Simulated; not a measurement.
# Cr2As2, PBE: a self-consistent calculation at fixed positions

Program: an electronic-structure code (development build), plane waves with its own PAW datasets. The cell is a known structure type with other elements put in, at an estimated volume. It was generated, and needn't be a real material.

## Input

Lengths are in Å, energies in eV and positions fractional. Keys for the starting density, mixing and convergence are left out.

```yaml
crystal:
  lattice:
    - [2.56241827, 2.56241827, 0.0]
    - [-2.56241827, 2.56241827, 0.0]
    - [0.0, 0.0, 5.12483653]
  atoms:
    - { symbol: Cr, position: [0.0, 0.0, 0.0], spin: 3.0 }
    - { symbol: Cr, position: [0.5, 0.5, 0.5], spin: 3.0 }
    - { symbol: As, position: [0.0, 0.0, 0.5] }
    - { symbol: As, position: [0.5, 0.5, 0.0] }
kpoints:
  mp_grid: { grid: [5, 5, 4], shift: [0.0, 0.0, 0.5] }
magnetization:
  spin_polarized: true
scf:
  occupations: { method: fermi_dirac, width: 0.087 }
hamiltonian:
  pseudopotentials: { kind: paw }
  xc: pbe
basis:
  ecutwfc: 420
```

## Result

- Free energy: -16467.8211 eV per cell, -4116.9553 eV per atom (its zero depends on the PAW datasets)
- Energy extrapolated to zero smearing: -16467.7980 eV per cell
- Valence electrons: 58
- k-points at the start of the run: 12
- Spin: collinear
- Total spin moment of the cell: about 5.9 μB

Electrons near each atom are the smooth valence density's integral over a sphere (radii in Å: Cr 1.40, As 1.40). The spheres may overlap, only waves up to 11 Å⁻¹ are summed, and the values aren't ionic charges. The spin moments are the program's own, from other spheres that don't overlap.

| Atom | Electrons | Spin moment, μB |
|---|---|---|
| Cr 1 | 13.30 | 2.85 |
| Cr 2 | 13.30 | 2.85 |
| As 3 | 14.29 | -0.14 |
| As 4 | 14.29 | -0.14 |

Long-wave Fourier components of the smooth valence density, as the integral over the cell of the density times exp(-iG·r), in electrons:

| h k l | d, Å | Re | Im |
|---|---|---|---|
| 0 1 1 | 2.959 | -1.37 | 0.00 |
| 0 1 -1 | 2.959 | -1.37 | 0.00 |
| 1 0 1 | 2.959 | -1.37 | 0.00 |
| 1 0 -1 | 2.959 | -1.37 | 0.00 |
| 1 1 0 | 2.562 | 34.6 | 0.00 |
| 1 -1 0 | 2.562 | 34.6 | 0.00 |
| 0 0 2 | 2.562 | 34.6 | 0.00 |
| 0 2 0 | 1.812 | 24.7 | 0.00 |
| 2 0 0 | 1.812 | 24.7 | 0.00 |
| 1 1 2 | 1.812 | 24.7 | 0.00 |
| 1 1 -2 | 1.812 | 24.7 | 0.00 |
| 1 -1 2 | 1.812 | 24.7 | 0.00 |
| 1 -1 -2 | 1.812 | 24.7 | 0.00 |
| 1 2 1 | 1.545 | -1.02 | 0.00 |

This state isn't known to be the ground state.
